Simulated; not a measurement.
# Tb2Li2, PBE: a self-consistent calculation at fixed positions

Program: an electronic-structure code (development build), plane waves with its own PAW datasets. The cell is a known structure type with other elements put in, at an estimated volume. It was generated, and needn't be a real material.

## Input

Lengths are in Å, energies in eV and positions fractional. Keys for the starting density, mixing and convergence are left out.

```yaml
crystal:
  lattice:
    - [0.0, 3.51416506, 3.51416506]
    - [3.51416506, 0.0, 3.51416506]
    - [3.51416506, 3.51416506, 0.0]
  atoms:
    - { symbol: Tb, position: [0.5, 0.5, 0.5], spin: 6.0 }
    - { symbol: Tb, position: [0.75, 0.75, 0.75], spin: -6.0 }
    - { symbol: Li, position: [0.0, 0.0, 0.0] }
    - { symbol: Li, position: [0.25, 0.25, 0.25] }
kpoints:
  mp_grid: { grid: [5, 5, 5], shift: [0.0, 0.0, 0.0] }
magnetization:
  spin_polarized: true
scf:
  occupations: { method: fermi_dirac, width: 0.1459 }
hamiltonian:
  pseudopotentials: { kind: paw }
  xc: pbe
basis:
  ecutwfc: 420
```

## Result

- Free energy: -20295.9066 eV per cell, -5073.9767 eV per atom (its zero depends on the PAW datasets)
- Energy extrapolated to zero smearing: -20295.5114 eV per cell
- Valence electrons: 44
- k-points at the start of the run: 10
- Spin: collinear
- Total spin moment of the cell: about 0.0 μB

Electrons near each atom are the smooth valence density's integral over a sphere (radii in Å: Tb 1.40, Li 1.40). The spheres may overlap, only waves up to 11 Å⁻¹ are summed, and the values aren't ionic charges. The spin moments are the program's own, from other spheres that don't overlap.

| Atom | Electrons | Spin moment, μB |
|---|---|---|
| Tb 1 | 16.92 | 5.85 |
| Tb 2 | 16.92 | -5.85 |
| Li 3 | 2.76 | -0.03 |
| Li 4 | 2.76 | 0.03 |

Long-wave Fourier components of the smooth valence density, as its integral over the cell times exp(-iG·r), in electrons:

| h k l | d, Å | Re | Im |
|---|---|---|---|
| 0 0 1 | 4.058 | -11.7 | 11.7 |
| 0 1 0 | 4.058 | -11.7 | 11.7 |
| 1 0 0 | 4.058 | -11.7 | 11.7 |
| 1 1 1 | 4.058 | -11.7 | -11.7 |
| 0 1 -1 | 2.485 | 22.9 | 0.00 |
| 1 0 -1 | 2.485 | 22.9 | 0.00 |
| 1 1 2 | 2.485 | 22.9 | 0.00 |
| 1 2 1 | 2.485 | 22.9 | 0.00 |
| 1 -1 0 | 2.485 | 22.9 | 0.00 |
| 2 1 1 | 2.485 | 22.9 | 0.00 |
| 0 1 2 | 2.119 | -6.75 | -6.75 |
| 0 2 1 | 2.119 | -6.75 | -6.75 |
| 1 0 2 | 2.119 | -6.75 | -6.75 |
| 1 1 -1 | 2.119 | -6.75 | 6.75 |

This state isn't known to be the ground state. An open f shell has many self-consistent states, and a run often ends in a higher one.
